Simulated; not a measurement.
# CuS, a composed functional: a self-consistent calculation at fixed positions

Program: an electronic-structure code (development build), plane waves with its own PAW datasets. The cell is a known structure type with other elements put in, at an estimated volume. It was generated, and needn't be a real material.

## Input

Lengths are in Å, energies in eV and positions fractional. Keys for the starting density, mixing and convergence are left out.

```yaml
crystal:
  lattice:
    - [0.0, 2.41255423, 2.41255423]
    - [2.41255423, 0.0, 2.41255423]
    - [2.41255423, 2.41255423, 0.0]
  atoms:
    - { symbol: Cu, position: [0.5, 0.5, 0.5], spin: 1.0 }
    - { symbol: S, position: [0.0, 0.0, 0.0] }
kpoints:
  mp_grid: { grid: [4, 4, 4], shift: [0, 0, 0] }
magnetization:
  spin_polarized: true
scf:
  occupations: { method: fermi_dirac }
hamiltonian:
  pseudopotentials: { kind: paw }
  xc: { exchange: pbe, correlation: pbe, exx: { coeff: 0.151 } }
basis:
  ecutwfc: 420
```

## Result

The hybrid ran on the mesh above. Its free energy and density were then corrected to a 6×6×6 mesh, by adding the change that a PBE run showed between the two meshes.

- Free energy: -7527.0978 eV per cell, -3763.5489 eV per atom (its zero depends on the PAW datasets)
- Valence electrons: 25
- k-points at the start of the run: 8
- Spin: collinear
- Total spin moment of the cell: about 0.1 μB

Electrons near each atom are the smooth valence density's integral over a sphere (radii in Å: Cu 1.40, S 1.32). The spheres may overlap, only waves up to 11 Å⁻¹ are summed, and the values aren't ionic charges. The spin moments are the program's own, from other spheres that don't overlap.

| Atom | Electrons | Spin moment, μB |
|---|---|---|
| Cu 1 | 18.63 | 0.03 |
| S 2 | 5.45 | 0.06 |

Long-wave Fourier components of the smooth valence density, as its integral over the cell times exp(-iG·r), in electrons:

| h k l | d, Å | Re | Im |
|---|---|---|---|
| 0 0 1 | 2.786 | -11.8 | 0.00 |
| 0 1 0 | 2.786 | -11.8 | 0.00 |
| 1 0 0 | 2.786 | -11.8 | 0.00 |
| 1 1 1 | 2.786 | -11.8 | 0.00 |
| 0 1 1 | 2.413 | 14.6 | 0.00 |
| 1 0 1 | 2.413 | 14.6 | 0.00 |
| 1 1 0 | 2.413 | 14.6 | 0.00 |
| 0 1 -1 | 1.706 | 10.2 | 0.00 |
| 1 0 -1 | 1.706 | 10.2 | 0.00 |
| 1 1 2 | 1.706 | 10.2 | 0.00 |
| 1 2 1 | 1.706 | 10.2 | 0.00 |
| 1 -1 0 | 1.706 | 10.2 | 0.00 |
| 2 1 1 | 1.706 | 10.2 | 0.00 |
| 0 1 2 | 1.455 | -8.40 | 0.00 |

This state isn't known to be the ground state.
